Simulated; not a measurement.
# Ni12C4, revPBE: a self-consistent calculation at fixed positions

Program: an electronic-structure code (development build), plane waves with its own PAW datasets. The cell is a slab in vacuum. It was generated, and needn't be a real material.

## Input

Lengths are in Å, energies in eV and positions fractional. Keys for the starting density, mixing and convergence are left out.

```yaml
crystal:
  lattice:
    - [5.918254, 0.0, 0.0]
    - [-0.007623, -6.241812, 0.0]
    - [0.0, 0.0, 19.61302298]
  atoms:
    - { symbol: Ni, position: [0.734254, 0.117064, 0.56661449] }
    - { symbol: Ni, position: [0.233542, 0.593873, 0.55227501] }
    - { symbol: Ni, position: [0.769308, 0.746978, 0.51962422] }
    - { symbol: Ni, position: [0.255813, 0.215554, 0.5063571] }
    - { symbol: Ni, position: [0.429986, 0.913309, 0.56264026] }
    - { symbol: Ni, position: [0.55725, 0.059062, 0.46548896] }
    - { symbol: Ni, position: [0.074141, 0.717231, 0.45619208] }
    - { symbol: Ni, position: [0.937678, 0.408442, 0.51475477] }
    - { symbol: Ni, position: [0.55054, 0.413549, 0.51374944] }
    - { symbol: Ni, position: [0.429781, 0.729046, 0.45691814] }
    - { symbol: Ni, position: [0.934293, 0.073252, 0.46154185] }
    - { symbol: Ni, position: [0.053642, 0.897667, 0.55819448] }
    - { symbol: C, position: [0.759311, 0.30076, 0.44434039] }
    - { symbol: C, position: [0.25357, 0.944979, 0.48563779] }
    - { symbol: C, position: [0.75531, 0.824811, 0.43338551] }
    - { symbol: C, position: [0.247834, 0.476345, 0.46961319] }
kpoints:
  mp_grid: { grid: [3, 3, 1], shift: [0.0, 0.5, 0.0] }
magnetization:
  spin_polarized: false
scf:
  occupations: { method: fermi_dirac }
  lower_state_search: "off"
hamiltonian:
  pseudopotentials: { kind: paw }
  xc: revpbe
efield:
  axis: 3
  dipole_correction: true
  amplitude: -0.002
basis:
  ecutwfc: 420
```

## Result

- Free energy: -71109.7631 eV per cell, -4444.3602 eV per atom (its zero depends on the PAW datasets)
- Energy extrapolated to zero smearing: -71109.5315 eV per cell
- Valence electrons: 232
- k-points at the start of the run: 5
- Spin: not polarised

Electrons near each atom are the smooth valence density's integral over a sphere (radii in Å: Ni 1.38, C 1.06). The spheres may overlap, only waves up to 11 Å⁻¹ are summed, and the values aren't ionic charges.

| Atom | Electrons |
|---|---|
| Ni 1 | 17.85 |
| Ni 2 | 18.54 |
| Ni 3 | 18.75 |
| Ni 4 | 19.20 |
| Ni 5 | 18.40 |
| Ni 6 | 18.87 |
| Ni 7 | 19.02 |
| Ni 8 | 18.55 |
| Ni 9 | 18.44 |
| Ni 10 | 18.94 |
| Ni 11 | 18.79 |
| Ni 12 | 18.62 |
| C 13 | 3.80 |
| C 14 | 4.54 |
| C 15 | 3.84 |
| C 16 | 4.22 |

Long-wave Fourier components of the smooth valence density, as its integral over the cell times exp(-iG·r), in electrons:

| h k l | d, Å | Re | Im |
|---|---|---|---|
| 0 0 1 | 19.613 | -222 | 10.5 |
| 0 0 2 | 9.806 | 193 | -18.6 |
| 0 0 3 | 6.538 | -152 | 22.4 |
| 0 1 0 | 6.242 | 26.3 | 19.3 |
| 0 1 1 | 5.948 | -22.6 | -14.3 |
| 0 1 -1 | 5.948 | -24.1 | -20.4 |
| 1 0 0 | 5.918 | 1.46 | -3.16 |
| 1 0 1 | 5.666 | -0.02 | 2.76 |
| 1 0 -1 | 5.666 | -2.94 | 3.57 |
| 0 1 2 | 5.266 | 13.7 | 7.38 |
| 0 1 -2 | 5.266 | 16.6 | 16.3 |
| 1 0 2 | 5.067 | -1.03 | -2.54 |
| 1 0 -2 | 5.067 | 3.99 | -3.60 |
| 0 0 4 | 4.903 | 104 | -21.3 |

This state isn't known to be the ground state.
